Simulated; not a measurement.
# Al2P2Zr3In, r2SCAN: a self-consistent calculation at fixed positions

Program: an electronic-structure code (development build), plane waves with its own PAW datasets. The cell is a stack of two films. It was generated, and needn't be a real material.

## Input

Lengths are in Å, energies in eV and positions fractional. Keys for the starting density, mixing and convergence are left out.

```yaml
crystal:
  lattice:
    - [4.943939, 0.078899, 0.140405]
    - [0.066222, 4.242376, -0.013901]
    - [0.254756, -0.030051, 9.147574]
  atoms:
    - { symbol: Al, position: [0.335779, 0.046693, 0.089758] }
    - { symbol: Al, position: [0.6968, 0.5713, 0.318614] }
    - { symbol: P, position: [0.428371, 0.600866, 0.128362] }
    - { symbol: P, position: [0.995445, 0.153635, 0.341123] }
    - { symbol: Zr, position: [0.5236, 0.585673, 0.566035] }
    - { symbol: Zr, position: [0.996468, 0.50778, 0.804275] }
    - { symbol: Zr, position: [0.53498, 0.107448, 0.796741] }
    - { symbol: In, position: [0.998173, 0.057908, 0.589152] }
kpoints:
  mp_grid: { grid: [4, 4, 2], shift: [0.0, 0.5, 0.5] }
magnetization:
  spin_polarized: false
scf:
  occupations: { method: fermi_dirac }
  lower_state_search: "off"
hamiltonian:
  pseudopotentials: { kind: paw }
  xc: r2scan
basis:
  ecutwfc: 500
```

## Result

- Free energy: -20791.3692 eV per cell, -2598.9211 eV per atom (its zero depends on the PAW datasets)
- Energy extrapolated to zero smearing: -20791.2711 eV per cell
- Valence electrons: 65
- k-points at the start of the run: 16
- Spin: not polarised

Electrons near each atom are the smooth valence density's integral over a sphere (radii in Å: Al 1.40, P 1.39, Zr 1.40, In 1.40). The spheres may overlap, only waves up to 11 Å⁻¹ are summed, and the values aren't ionic charges.

| Atom | Electrons |
|---|---|
| Al 1 | 2.42 |
| Al 2 | 2.44 |
| P 3 | 4.81 |
| P 4 | 4.57 |
| Zr 5 | 10.11 |
| Zr 6 | 9.97 |
| Zr 7 | 10.10 |
| In 8 | 11.83 |

Long-wave Fourier components of the smooth valence density, as its integral over the cell times exp(-iG·r), in electrons:

| h k l | d, Å | Re | Im |
|---|---|---|---|
| 0 0 1 | 9.136 | -11.8 | 21.1 |
| 1 0 0 | 4.936 | 0.66 | 2.36 |
| 0 0 2 | 4.568 | -5.69 | -5.87 |
| 1 0 1 | 4.449 | -7.39 | -1.17 |
| 1 0 -1 | 4.244 | -1.58 | -5.22 |
| 0 1 0 | 4.241 | -0.31 | -4.48 |
| 0 1 -1 | 3.858 | -7.07 | -1.25 |
| 0 1 1 | 3.835 | 0.91 | 1.02 |
| 1 0 2 | 3.451 | -3.81 | 0.90 |
| 1 1 0 | 3.268 | 5.13 | -5.15 |
| 1 0 -2 | 3.262 | 0.67 | -3.18 |
| 1 -1 0 | 3.167 | 3.78 | 4.65 |
| 0 1 -2 | 3.120 | -3.45 | 6.33 |
| 1 1 1 | 3.108 | -17.2 | 1.95 |

This state isn't known to be the ground state.
